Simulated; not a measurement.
# Ba2CsWO6, a composed functional: a self-consistent calculation at fixed positions

Program: an electronic-structure code (development build), plane waves with its own PAW datasets. The cell is a known structure type with other elements put in, at an estimated volume. It was generated, and needn't be a real material.

## Input

Lengths are in Å, energies in eV and positions fractional. Keys for the starting density, mixing and convergence are left out.

```yaml
crystal:
  lattice:
    - [0.0, 6.215338, 0.0]
    - [6.215338, 0.0, 0.0]
    - [3.107669, 3.107669, -4.397393]
  atoms:
    - { symbol: Ba, position: [0.75, 0.25, 0.5] }
    - { symbol: Ba, position: [0.25, 0.75, 0.5] }
    - { symbol: Cs, position: [0.0, 0.0, 0.0] }
    - { symbol: W, position: [0.5, 0.5, 0.0] }
    - { symbol: O, position: [0.2733, 0.2733, 0.4534] }
    - { symbol: O, position: [0.7267, 0.7267, 0.5466] }
    - { symbol: O, position: [0.2793, 0.26188, 0.0] }
    - { symbol: O, position: [0.26188, 0.7207, 0.0] }
    - { symbol: O, position: [0.7207, 0.73812, 0.0] }
    - { symbol: O, position: [0.73812, 0.2793, 0.0] }
kpoints:
  mp_grid: { grid: [2, 2, 3], shift: [0, 0, 0] }
magnetization:
  spin_polarized: false
scf:
  occupations: { method: fermi_dirac }
hamiltonian:
  pseudopotentials: { kind: paw }
  xc: { preset: r2scan0, exx: 0.18 }
basis:
  ecutwfc: 500
```

## Result

The hybrid ran on the mesh above. Its free energy and density were then corrected to a 4×4×4 mesh, by adding the change that an r2SCAN run showed between the two meshes.

- Free energy: -31423.0916 eV per cell, -3142.3092 eV per atom (its zero depends on the PAW datasets)
- Valence electrons: 79
- k-points at the start of the run: 8
- Spin: not polarised

Electrons near each atom are the smooth valence density's integral over a sphere (radii in Å: Ba 1.40, Cs 1.40, W 1.40, O 0.95). The spheres may overlap, only waves up to 11 Å⁻¹ are summed, and the values aren't ionic charges.

| Atom | Electrons |
|---|---|
| Ba 1 | 7.26 |
| Ba 2 | 7.26 |
| Cs 3 | 6.94 |
| W 4 | 12.68 |
| O 5 | 5.70 |
| O 6 | 5.70 |
| O 7 | 5.67 |
| O 8 | 5.67 |
| O 9 | 5.67 |
| O 10 | 5.67 |

Long-wave Fourier components of the smooth valence density, as its integral over the cell times exp(-iG·r), in electrons:

| h k l | d, Å | Re | Im |
|---|---|---|---|
| 0 1 0 | 5.076 | -9.02 | 0.00 |
| 0 1 1 | 5.076 | -9.02 | 0.00 |
| 1 0 0 | 5.076 | -9.02 | 0.00 |
| 1 0 1 | 5.076 | -9.02 | 0.00 |
| 0 0 1 | 4.397 | 14.8 | 0.00 |
| 1 1 1 | 4.395 | 14.7 | 0.00 |
| 1 -1 0 | 4.395 | 14.7 | 0.00 |
| 1 1 0 | 3.108 | 9.04 | 0.00 |
| 1 1 2 | 3.108 | 9.04 | 0.00 |
| 1 -1 1 | 3.108 | 9.04 | 0.00 |
| 1 -1 -1 | 3.108 | 9.04 | 0.00 |
| 0 2 1 | 3.108 | 9.18 | 0.00 |
| 2 0 1 | 3.108 | 9.18 | 0.00 |
| 0 1 2 | 2.651 | -2.41 | 0.00 |

This state isn't known to be the ground state.
